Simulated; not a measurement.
# F12Sn2Cu2Cl, r2SCAN: a self-consistent calculation at fixed positions

Program: an electronic-structure code (development build), plane waves with its own PAW datasets. The cell is a crystal's, with a point defect. It was generated, and needn't be a real material.

## Input

Lengths are in Å, energies in eV and positions fractional. Keys for the starting density, mixing and convergence are left out.

```yaml
crystal:
  lattice:
    - [5.633383, -3.049366, 4.619857]
    - [3.499956, 4.784779, 0.123752]
    - [-2.418203, 1.493206, 4.310429]
  atoms:
    - { symbol: F, position: [0.75012, 0.997609, 0.137917] }
    - { symbol: F, position: [0.250441, 0.521106, 0.600881] }
    - { symbol: F, position: [0.765041, 0.485868, 0.394733] }
    - { symbol: F, position: [0.241621, 0.006558, 0.919072] }
    - { symbol: F, position: [0.564082, 0.177163, 0.712391] }
    - { symbol: F, position: [0.063783, 0.692752, 0.193321] }
    - { symbol: F, position: [0.936047, 0.319044, 0.787537] }
    - { symbol: F, position: [0.434155, 0.848648, 0.307117] }
    - { symbol: Sn, position: [0.01686, 0.501601, 0.519461] }
    - { symbol: Sn, position: [0.50147, 0.00539, 0.008702] }
    - { symbol: Cu, position: [0.996835, 0.001014, 0.994427] }
    - { symbol: Cu, position: [0.504344, 0.524116, 0.507641] }
    - { symbol: F, position: [0.548552, 0.693681, 0.789885] }
    - { symbol: F, position: [0.046643, 0.185222, 0.304401] }
    - { symbol: F, position: [0.982853, 0.79807, 0.670697] }
    - { symbol: F, position: [0.429184, 0.303863, 0.199092] }
    - { symbol: Cl, position: [0.293884, 0.612533, 0.02349] }
kpoints:
  mp_grid: { grid: [3, 3, 4], shift: [0.0, 0.5, 0.0] }
magnetization:
  spin_polarized: false
scf:
  occupations: { method: cold, width: 0.0107 }
  lower_state_search: "off"
hamiltonian:
  pseudopotentials: { kind: paw }
  xc: r2scan
total_charge: 1
basis:
  ecutwfc: 500
```

## Result

- Free energy: -36139.4444 eV per cell, -2125.8497 eV per atom (its zero depends on the PAW datasets)
- Energy extrapolated to zero smearing: -36139.4444 eV per cell
- Valence electrons: 156
- k-points at the start of the run: 19
- Spin: not polarised

Electrons near each atom are the smooth valence density's integral over a sphere (radii in Å: F 0.96, Sn 1.40, Cu 1.40, Cl 1.28). The spheres may overlap, only waves up to 11 Å⁻¹ are summed, and the values aren't ionic charges.

| Atom | Electrons |
|---|---|
| F 1 | 6.69 |
| F 2 | 6.78 |
| F 3 | 6.68 |
| F 4 | 6.71 |
| F 5 | 6.71 |
| F 6 | 6.66 |
| F 7 | 6.75 |
| F 8 | 6.76 |
| Sn 9 | 12.66 |
| Sn 10 | 12.50 |
| Cu 11 | 18.34 |
| Cu 12 | 18.40 |
| F 13 | 6.72 |
| F 14 | 6.68 |
| F 15 | 6.78 |
| F 16 | 6.71 |
| Cl 17 | 5.97 |

Long-wave Fourier components of the smooth valence density, as its integral over the cell times exp(-iG·r), in electrons:

| h k l | d, Å | Re | Im |
|---|---|---|---|
| 1 0 0 | 7.831 | -0.09 | -8.36 |
| 0 1 0 | 5.883 | -2.14 | 5.62 |
| 0 0 1 | 5.156 | 3.05 | -0.40 |
| 1 1 0 | 5.008 | 17.0 | 1.59 |
| 1 -1 0 | 4.448 | 4.48 | 6.07 |
| 1 0 1 | 4.401 | 8.15 | -3.92 |
| 1 0 -1 | 4.218 | 10.8 | -5.83 |
| 0 1 -1 | 3.939 | 60.8 | 3.40 |
| 2 0 0 | 3.915 | 58.6 | -0.13 |
| 0 1 1 | 3.819 | 58.1 | -6.48 |
| 1 1 1 | 3.598 | 3.67 | 6.44 |
| 1 1 -1 | 3.587 | 1.26 | 1.59 |
| 2 1 0 | 3.462 | 7.03 | 0.17 |
| 1 -1 1 | 3.454 | 0.62 | -1.06 |

This state isn't known to be the ground state.
